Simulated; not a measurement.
# Al4As4, PBE: a self-consistent calculation at fixed positions

Program: an electronic-structure code (development build), plane waves with its own PAW datasets. The cell is a crystal's, with a point defect. It was generated, and needn't be a real material.

## Input

Lengths are in Å, energies in eV and positions fractional. Keys for the starting density, mixing and convergence are left out.

```yaml
crystal:
  lattice:
    - [-2.900622, 5.759076, 2.818763]
    - [2.951042, -2.880196, 5.689263]
    - [2.886169, 2.860914, 0.022795]
  atoms:
    - { symbol: Al, position: [0.003202, 0.01108, 0.994122] }
    - { symbol: As, position: [0.998232, 0.497372, 0.498297] }
    - { symbol: Al, position: [0.501894, 0.755255, 0.769915] }
    - { symbol: Al, position: [0.49179, 0.240009, 0.242818] }
    - { symbol: Al, position: [0.112146, 0.169514, 0.452096] }
    - { symbol: As, position: [0.12424, 0.693277, 0.942471] }
    - { symbol: As, position: [0.618965, 0.939531, 0.186794] }
    - { symbol: As, position: [0.617154, 0.42981, 0.712909] }
kpoints:
  mp_grid: { grid: [3, 3, 5], shift: [0.5, 0.5, 0.0] }
magnetization:
  spin_polarized: false
scf:
  occupations: { method: fermi_dirac }
  lower_state_search: "off"
hamiltonian:
  pseudopotentials: { kind: paw }
  xc: pbe
basis:
  ecutwfc: 420
```

## Result

- Free energy: -21574.6439 eV per cell, -2696.8305 eV per atom (its zero depends on the PAW datasets)
- Energy extrapolated to zero smearing: -21574.6254 eV per cell
- Valence electrons: 72
- k-points at the start of the run: 23
- Spin: not polarised

Electrons near each atom are the smooth valence density's integral over a sphere (radii in Å: Al 1.40, As 1.40). The spheres may overlap, only waves up to 11 Å⁻¹ are summed, and the values aren't ionic charges.

| Atom | Electrons |
|---|---|
| Al 1 | 2.26 |
| As 2 | 14.04 |
| Al 3 | 2.14 |
| Al 4 | 2.21 |
| Al 5 | 2.30 |
| As 6 | 14.13 |
| As 7 | 14.28 |
| As 8 | 14.17 |

Long-wave Fourier components of the smooth valence density, as its integral over the cell times exp(-iG·r), in electrons:

| h k l | d, Å | Re | Im |
|---|---|---|---|
| 0 1 0 | 6.889 | -14.6 | 9.68 |
| 1 0 0 | 6.613 | 2.69 | 7.45 |
| 1 -1 0 | 5.322 | -21.7 | -4.89 |
| 1 1 0 | 4.362 | -5.99 | 10.1 |
| 0 0 1 | 3.885 | 1.33 | 4.16 |
| 1 0 1 | 3.884 | -2.76 | -3.64 |
| 0 1 1 | 3.491 | 16.9 | -7.29 |
| 1 -1 1 | 3.449 | 17.9 | 6.47 |
| 0 2 0 | 3.444 | 16.3 | 8.29 |
| 1 -2 0 | 3.335 | 12.0 | 32.9 |
| 1 1 1 | 3.321 | 13.7 | 33.3 |
| 2 0 0 | 3.306 | 14.8 | -32.5 |
| 0 1 -1 | 3.285 | 10.5 | 32.6 |
| 2 -1 0 | 3.240 | -18.6 | 3.12 |

This state isn't known to be the ground state.
